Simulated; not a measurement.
# Ag7BIn4La4, PBE: a self-consistent calculation at fixed positions

Program: an electronic-structure code (development build), plane waves with its own PAW datasets. The cell is a crystal's, with a point defect. It was generated, and needn't be a real material.

## Input

Lengths are in Å, energies in eV and positions fractional. Keys for the starting density, mixing and convergence are left out.

```yaml
crystal:
  lattice:
    - [-3.570273, 0.045296, 3.464993]
    - [3.712707, -7.243469, 3.516835]
    - [3.579074, 7.200429, 3.564387]
  atoms:
    - { symbol: Ag, position: [0.974239, 0.108629, 0.369694] }
    - { symbol: Ag, position: [0.018807, 0.633223, 0.874541] }
    - { symbol: B, position: [0.529703, 0.145, 0.898392] }
    - { symbol: Ag, position: [0.497824, 0.611443, 0.371801] }
    - { symbol: Ag, position: [0.022184, 0.392319, 0.136086] }
    - { symbol: Ag, position: [0.012601, 0.881844, 0.611129] }
    - { symbol: Ag, position: [0.460224, 0.36741, 0.605282] }
    - { symbol: Ag, position: [0.515272, 0.881989, 0.13537] }
    - { symbol: In, position: [0.982546, 0.011185, 0.032017] }
    - { symbol: In, position: [0.977795, 0.51175, 0.528506] }
    - { symbol: In, position: [0.529552, 0.004761, 0.486504] }
    - { symbol: In, position: [0.492197, 0.501724, 0.022921] }
    - { symbol: La, position: [0.024261, 0.22484, 0.723471] }
    - { symbol: La, position: [0.073001, 0.740449, 0.205034] }
    - { symbol: La, position: [0.52426, 0.214753, 0.229403] }
    - { symbol: La, position: [0.498266, 0.74355, 0.727138] }
kpoints:
  mp_grid: { grid: [4, 2, 2], shift: [0.0, 0.5, 0.5] }
magnetization:
  spin_polarized: false
scf:
  occupations: { method: fermi_dirac }
  lower_state_search: "off"
hamiltonian:
  pseudopotentials: { kind: paw }
  xc: pbe
basis:
  ecutwfc: 420
```

## Result

- Free energy: -100682.1959 eV per cell, -6292.6372 eV per atom (its zero depends on the PAW datasets)
- Energy extrapolated to zero smearing: -100682.0792 eV per cell
- Valence electrons: 232
- k-points at the start of the run: 8
- Spin: not polarised

Electrons near each atom are the smooth valence density's integral over a sphere (radii in Å: Ag 1.40, B 1.15, In 1.40, La 1.40). The spheres may overlap, only waves up to 11 Å⁻¹ are summed, and the values aren't ionic charges.

| Atom | Electrons |
|---|---|
| Ag 1 | 18.22 |
| Ag 2 | 18.15 |
| B 3 | 2.16 |
| Ag 4 | 18.08 |
| Ag 5 | 18.08 |
| Ag 6 | 18.10 |
| Ag 7 | 18.11 |
| Ag 8 | 18.27 |
| In 9 | 11.49 |
| In 10 | 11.46 |
| In 11 | 11.50 |
| In 12 | 11.46 |
| La 13 | 8.25 |
| La 14 | 8.40 |
| La 15 | 8.34 |
| La 16 | 8.24 |

Long-wave Fourier components of the smooth valence density, as its integral over the cell times exp(-iG·r), in electrons:

| h k l | d, Å | Re | Im |
|---|---|---|---|
| 0 1 0 | 8.341 | -7.12 | 11.3 |
| 0 0 1 | 8.278 | -13.3 | -18.9 |
| 0 1 -1 | 7.221 | -0.91 | 19.5 |
| 0 1 1 | 5.080 | -14.9 | -0.56 |
| 1 0 0 | 4.973 | 13.3 | -4.45 |
| 0 2 -1 | 4.364 | 4.48 | 16.9 |
| 1 -1 0 | 4.337 | 7.94 | 15.7 |
| 0 1 -2 | 4.337 | 6.56 | 4.94 |
| 1 0 -1 | 4.289 | 5.28 | -15.1 |
| 1 0 1 | 4.237 | 14.5 | 10.9 |
| 1 1 0 | 4.208 | 11.8 | 4.62 |
| 0 2 0 | 4.171 | 22.2 | 3.88 |
| 0 0 2 | 4.139 | 14.4 | -29.2 |
| 1 -1 1 | 4.130 | 10.7 | 14.1 |

This state isn't known to be the ground state.
